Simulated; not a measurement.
# O6Tl6F2C2, r2SCAN: a self-consistent calculation at fixed positions

Program: an electronic-structure code (development build), plane waves with its own PAW datasets. The cell is strained, with displaced atoms. It was generated, and needn't be a real material.

## Input

Lengths are in Å, energies in eV and positions fractional. Keys for the starting density, mixing and convergence are left out.

```yaml
crystal:
  lattice:
    - [3.991834, 6.523177, 0.249775]
    - [-3.802349, 6.474832, -0.046517]
    - [0.23944, 0.09423, 6.011744]
  atoms:
    - { symbol: O, position: [0.678906, 0.500732, 0.249046] }
    - { symbol: O, position: [0.322378, 0.497733, 0.742178] }
    - { symbol: O, position: [0.811983, 0.177736, 0.254738] }
    - { symbol: O, position: [0.193811, 0.825148, 0.757001] }
    - { symbol: O, position: [0.01248, 0.3002, 0.253156] }
    - { symbol: O, position: [0.990284, 0.692542, 0.748852] }
    - { symbol: Tl, position: [0.249882, 0.907489, 0.252164] }
    - { symbol: Tl, position: [0.745396, 0.094845, 0.751069] }
    - { symbol: Tl, position: [0.839523, 0.748842, 0.250133] }
    - { symbol: Tl, position: [0.161726, 0.251249, 0.752622] }
    - { symbol: F, position: [0.500378, 0.996848, 0.999803] }
    - { symbol: F, position: [0.501737, 0.004561, 0.497978] }
    - { symbol: C, position: [0.830066, 0.332923, 0.247484] }
    - { symbol: C, position: [0.167617, 0.678928, 0.752047] }
    - { symbol: Tl, position: [0.404639, 0.336038, 0.241694] }
    - { symbol: Tl, position: [0.5976, 0.651421, 0.752194] }
kpoints:
  mp_grid: { grid: [3, 3, 3], shift: [0.5, 0.0, 0.5] }
magnetization:
  spin_polarized: false
scf:
  occupations: { method: fermi_dirac, width: 0.0662 }
  lower_state_search: "off"
hamiltonian:
  pseudopotentials: { kind: paw }
  xc: r2scan
basis:
  ecutwfc: 500
```

## Result

- Free energy: -74285.9329 eV per cell, -4642.8708 eV per atom (its zero depends on the PAW datasets)
- Energy extrapolated to zero smearing: -74285.9329 eV per cell
- Valence electrons: 136
- k-points at the start of the run: 14
- Spin: not polarised

Electrons near each atom are the smooth valence density's integral over a sphere (radii in Å: O 0.95, Tl 1.40, F 0.96, C 1.06). The spheres may overlap, only waves up to 11 Å⁻¹ are summed, and the values aren't ionic charges.

| Atom | Electrons |
|---|---|
| O 1 | 6.00 |
| O 2 | 5.90 |
| O 3 | 6.03 |
| O 4 | 6.07 |
| O 5 | 5.92 |
| O 6 | 5.90 |
| Tl 7 | 11.12 |
| Tl 8 | 11.11 |
| Tl 9 | 11.12 |
| Tl 10 | 11.12 |
| F 11 | 6.67 |
| F 12 | 6.66 |
| C 13 | 6.29 |
| C 14 | 6.11 |
| Tl 15 | 11.12 |
| Tl 16 | 11.11 |

Long-wave Fourier components of the smooth valence density, as its integral over the cell times exp(-iG·r), in electrons:

| h k l | d, Å | Re | Im |
|---|---|---|---|
| 1 0 0 | 6.728 | -6.38 | 0.03 |
| 0 1 0 | 6.617 | 6.32 | -0.78 |
| 1 1 0 | 6.496 | -5.48 | -0.15 |
| 0 0 1 | 5.996 | 0.57 | -0.09 |
| 1 0 1 | 4.672 | 9.74 | -0.69 |
| 0 1 -1 | 4.559 | 10.8 | 0.89 |
| 1 1 1 | 4.474 | -10.4 | 0.29 |
| 1 1 -1 | 4.341 | 10.1 | -0.63 |
| 0 1 1 | 4.336 | -11.0 | -0.59 |
| 1 0 -1 | 4.304 | -10.5 | 0.09 |
| 1 -1 0 | 3.888 | -1.55 | -1.04 |
| 2 1 0 | 3.814 | 1.97 | -0.44 |
| 1 2 0 | 3.753 | -2.23 | 1.03 |
| 1 -1 1 | 3.383 | -18.4 | -0.41 |

This state isn't known to be the ground state.
